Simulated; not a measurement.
# AsBi, a composed functional: a self-consistent calculation at fixed positions

Program: an electronic-structure code (development build), plane waves with its own PAW datasets. The cell is a known structure type with other elements put in, then strained and with its atoms displaced. It was generated, and needn't be a real material.

## Input

Lengths are in Å, energies in eV and positions fractional. Keys for the starting density, mixing and convergence are left out.

```yaml
crystal:
  lattice:
    - [0.029364, 3.227121, 3.261233]
    - [3.176332, 0.013768, 3.276829]
    - [3.139086, 3.205471, 0.051014]
  atoms:
    - { symbol: As, position: [0.26298, 0.238748, 0.230209] }
    - { symbol: Bi, position: [0.998165, 0.006843, 0.983995] }
kpoints:
  mp_grid: { grid: [5, 5, 5], shift: [0.5, 0.0, 0.0] }
magnetization:
  spin_polarized: false
scf:
  occupations: { method: fermi_dirac }
  lower_state_search: "off"
hamiltonian:
  pseudopotentials: { kind: paw }
  xc: { exchange: { rpbe: 0.15, pbe: 0.85 }, correlation: pbesol }
basis:
  ecutwfc: 420
```

## Result

- Free energy: -17278.1429 eV per cell, -8639.0715 eV per atom (its zero depends on the PAW datasets)
- Energy extrapolated to zero smearing: -17278.1271 eV per cell
- Valence electrons: 30
- k-points at the start of the run: 63
- Spin: not polarised

Electrons near each atom are the smooth valence density's integral over a sphere (radii in Å: As 1.40, Bi 1.40). The spheres may overlap, only waves up to 11 Å⁻¹ are summed, and the values aren't ionic charges.

| Atom | Electrons |
|---|---|
| As 1 | 14.04 |
| Bi 2 | 12.85 |

Long-wave Fourier components of the smooth valence density, as its integral over the cell times exp(-iG·r), in electrons:

| h k l | d, Å | Re | Im |
|---|---|---|---|
| 1 1 1 | 3.728 | 8.28 | 12.0 |
| 0 1 0 | 3.708 | 10.3 | -11.8 |
| 1 0 0 | 3.683 | 8.57 | -11.2 |
| 0 0 1 | 3.650 | 10.8 | -10.3 |
| 1 1 0 | 3.243 | -2.03 | -0.15 |
| 1 0 1 | 3.209 | -2.09 | 0.49 |
| 0 1 1 | 3.143 | -1.90 | -1.53 |
| 2 1 1 | 2.294 | 13.7 | 0.70 |
| 1 2 1 | 2.281 | 13.5 | 1.63 |
| 0 1 -1 | 2.269 | 13.5 | -1.21 |
| 1 -1 0 | 2.248 | 13.3 | -0.93 |
| 1 1 2 | 2.242 | 13.0 | 2.78 |
| 1 0 -1 | 2.233 | 13.1 | -2.10 |
| 2 2 1 | 1.965 | 4.94 | -6.79 |

This state isn't known to be the ground state.
